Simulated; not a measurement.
# VF3K, HSE06: a self-consistent calculation at fixed positions

Program: an electronic-structure code (development build), plane waves with its own PAW datasets. The cell matches entry 4344527 of the Crystallography Open Database, at 1.034 times its volume per atom.

## Input

Lengths are in Å, energies in eV and positions fractional. Keys for the starting density, mixing and convergence are left out.

```yaml
crystal:
  lattice:
    - [4.177306, 0.0, 0.0]
    - [0.0, 4.177306, 0.0]
    - [0.0, 0.0, 4.177306]
  atoms:
    - { symbol: V, position: [0.5, 0.5, 0.5], spin: 2.0 }
    - { symbol: F, position: [0.5, 0.5, 0.0], spin: 0.0 }
    - { symbol: F, position: [0.0, 0.5, 0.5], spin: 0.0 }
    - { symbol: F, position: [0.5, 0.0, 0.5], spin: 0.0 }
    - { symbol: K, position: [0.0, 0.0, 0.0], spin: 0.0 }
kpoints:
  mp_grid: { grid: [4, 4, 4], shift: [0, 0, 0] }
magnetization:
  spin_polarized: true
scf:
  occupations: { method: fermi_dirac }
hamiltonian:
  pseudopotentials: { kind: paw }
  xc: hse06
basis:
  ecutwfc: 420
```

## Result

- Free energy: -6880.9783 eV per cell, -1376.1957 eV per atom (its zero depends on the PAW datasets)
- Energy extrapolated to zero smearing: -6880.9783 eV per cell
- Valence electrons: 43
- k-points at the start of the run: 10
- Spin: collinear
- Total spin moment of the cell: about 3.0 μB

Electrons near each atom are the smooth valence density's integral over a sphere (radii in Å: V 1.40, F 0.96, K 1.40). The spheres may overlap, only waves up to 11 Å⁻¹ are summed, and the values aren't ionic charges. The spin moments are the program's own, from other spheres that don't overlap.

| Atom | Electrons | Spin moment, μB |
|---|---|---|
| V 1 | 12.22 | 2.29 |
| F 2 | 6.77 | 0.03 |
| F 3 | 6.77 | 0.03 |
| F 4 | 6.77 | 0.03 |
| K 5 | 7.81 | 0.00 |

Long-wave Fourier components of the smooth valence density, as its integral over the cell times exp(-iG·r), in electrons:

| h k l | d, Å | Re | Im |
|---|---|---|---|
| 0 0 1 | 4.177 | -9.89 | 0.00 |
| 0 1 0 | 4.177 | -9.89 | 0.00 |
| 1 0 0 | 4.177 | -9.89 | 0.00 |
| 0 1 1 | 2.954 | 7.76 | 0.00 |
| 0 1 -1 | 2.954 | 7.76 | 0.00 |
| 1 0 1 | 2.954 | 7.76 | 0.00 |
| 1 0 -1 | 2.954 | 7.76 | 0.00 |
| 1 1 0 | 2.954 | 7.76 | 0.00 |
| 1 -1 0 | 2.954 | 7.76 | 0.00 |
| 1 1 1 | 2.412 | 11.3 | 0.00 |
| 1 1 -1 | 2.412 | 11.3 | 0.00 |
| 1 -1 1 | 2.412 | 11.3 | 0.00 |
| 1 -1 -1 | 2.412 | 11.3 | 0.00 |
| 0 0 2 | 2.089 | 21.9 | 0.00 |

This state isn't known to be the ground state. A hybrid can settle in a wrong state on a partly filled d or f shell, so these values are doubtful.
